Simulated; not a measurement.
# SeYb2Ce, r2SCAN: a self-consistent calculation at fixed positions

Program: an electronic-structure code (development build), plane waves with its own PAW datasets. The system is an isolated atom, molecule or cluster in a periodic box.

## Input

Lengths are in Å, energies in eV and positions fractional. Keys for the starting density, mixing and convergence are left out.

```yaml
crystal:
  lattice:
    - [15.681562, 0.0, 0.0]
    - [0.0, 15.681562, 0.0]
    - [0.0, 0.0, 15.681562]
  atoms:
    - { symbol: Se, position: [0.5, 0.5, 0.5] }
    - { symbol: Yb, position: [0.5, 0.567399593, 0.648222998] }
    - { symbol: Yb, position: [0.5, 0.567399593, 0.351777002] }
    - { symbol: Ce, position: [0.620659668, 0.372896012, 0.5] }
kpoints:
  mp_grid: { grid: [1, 1, 1], shift: [0.0, 0.0, 0.0] }
magnetization:
  spin_polarized: false
scf:
  occupations: { method: fermi_dirac, width: 0.0313 }
  lower_state_search: standard
hamiltonian:
  pseudopotentials: { kind: paw }
  xc: r2scan
basis:
  ecutwfc: 500
```

## Result

- Free energy: -39674.1888 eV per cell, -9918.5472 eV per atom (its zero depends on the PAW datasets)
- Energy extrapolated to zero smearing: -39674.1332 eV per cell
- Valence electrons: 76
- k-points at the start of the run: 1
- Spin: not polarised

Electrons near each atom are the smooth valence density's integral over a sphere (radii in Å: Se 1.40, Yb 1.40, Ce 1.40). The spheres may overlap, only waves up to 11 Å⁻¹ are summed, and the values aren't ionic charges.

| Atom | Electrons |
|---|---|
| Se 1 | 15.32 |
| Yb 2 | 22.04 |
| Yb 3 | 22.04 |
| Ce 4 | 9.27 |

Long-wave Fourier components of the smooth valence density, as its integral over the cell times exp(-iG·r), in electrons:

| h k l | d, Å | Re | Im |
|---|---|---|---|
| 0 0 1 | 15.682 | -55.2 | 0.00 |
| 0 1 0 | 15.682 | -66.7 | 11.3 |
| 1 0 0 | 15.682 | -71.2 | 7.79 |
| 0 1 1 | 11.088 | 48.3 | -3.62 |
| 0 1 -1 | 11.088 | 48.3 | -3.62 |
| 1 0 1 | 11.088 | 51.0 | -7.38 |
| 1 0 -1 | 11.088 | 51.0 | -7.38 |
| 1 1 0 | 11.088 | 68.4 | -18.6 |
| 1 -1 0 | 11.088 | 58.0 | 7.92 |
| 1 1 1 | 9.054 | -50.2 | 10.7 |
| 1 1 -1 | 9.054 | -50.2 | 10.7 |
| 1 -1 1 | 9.054 | -40.3 | -0.64 |
| 1 -1 -1 | 9.054 | -40.3 | -0.64 |
| 0 0 2 | 7.841 | 12.2 | 0.00 |

This state isn't known to be the ground state.
